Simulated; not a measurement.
# Ca4As2, r2SCAN: a self-consistent calculation at fixed positions

Program: an electronic-structure code (development build), plane waves with its own PAW datasets. The cell is strained, with displaced atoms. It was generated, and needn't be a real material.

## Input

Lengths are in Å, energies in eV and positions fractional. Keys for the starting density, mixing and convergence are left out.

```yaml
crystal:
  lattice:
    - [-0.026003, 4.840742, 0.012956]
    - [4.575662, -0.026003, -0.000504]
    - [2.275676, 2.3856, -7.806934]
  atoms:
    - { symbol: Ca, position: [0.502805, 0.020669, 0.992328] }
    - { symbol: Ca, position: [0.995179, 0.491249, 0.008968] }
    - { symbol: Ca, position: [0.329385, 0.318411, 0.334756] }
    - { symbol: Ca, position: [0.678842, 0.67649, 0.652538] }
    - { symbol: As, position: [0.132355, 0.140171, 0.735387] }
    - { symbol: As, position: [0.873884, 0.864214, 0.266398] }
kpoints:
  mp_grid: { grid: [4, 4, 3], shift: [0.5, 0.5, 0.0] }
magnetization:
  spin_polarized: false
scf:
  occupations: { method: methfessel_paxton, width: 0.1731 }
  lower_state_search: "off"
hamiltonian:
  pseudopotentials: { kind: paw }
  xc: r2scan
basis:
  ecutwfc: 500
```

## Result

- Free energy: -17022.2794 eV per cell, -2837.0466 eV per atom (its zero depends on the PAW datasets)
- Energy extrapolated to zero smearing: -17022.2805 eV per cell
- Valence electrons: 70
- k-points at the start of the run: 24
- Spin: not polarised

Electrons near each atom are the smooth valence density's integral over a sphere (radii in Å: Ca 1.40, As 1.40). The spheres may overlap, only waves up to 11 Å⁻¹ are summed, and the values aren't ionic charges.

| Atom | Electrons |
|---|---|
| Ca 1 | 8.46 |
| Ca 2 | 8.48 |
| Ca 3 | 8.32 |
| Ca 4 | 8.32 |
| As 5 | 14.06 |
| As 6 | 14.09 |

Long-wave Fourier components of the smooth valence density, as its integral over the cell times exp(-iG·r), in electrons:

| h k l | d, Å | Re | Im |
|---|---|---|---|
| 0 0 1 | 7.813 | 5.52 | -0.43 |
| 1 0 0 | 4.631 | 10.6 | 0.18 |
| 1 0 1 | 4.617 | 9.05 | -0.94 |
| 0 1 1 | 4.391 | 9.52 | -1.33 |
| 0 1 0 | 4.391 | 9.61 | -1.65 |
| 0 0 2 | 3.906 | -15.1 | -0.30 |
| 1 0 -1 | 3.555 | -5.46 | 0.38 |
| 1 0 2 | 3.536 | -5.97 | 0.24 |
| 0 1 2 | 3.438 | -5.18 | 1.79 |
| 0 1 -1 | 3.437 | -6.15 | -1.91 |
| 1 -1 0 | 3.344 | 21.9 | -1.15 |
| 1 1 1 | 3.307 | 21.7 | -0.08 |
| 1 -1 -1 | 3.078 | -18.0 | -0.04 |
| 1 -1 1 | 3.070 | -20.7 | -0.41 |

This state isn't known to be the ground state.
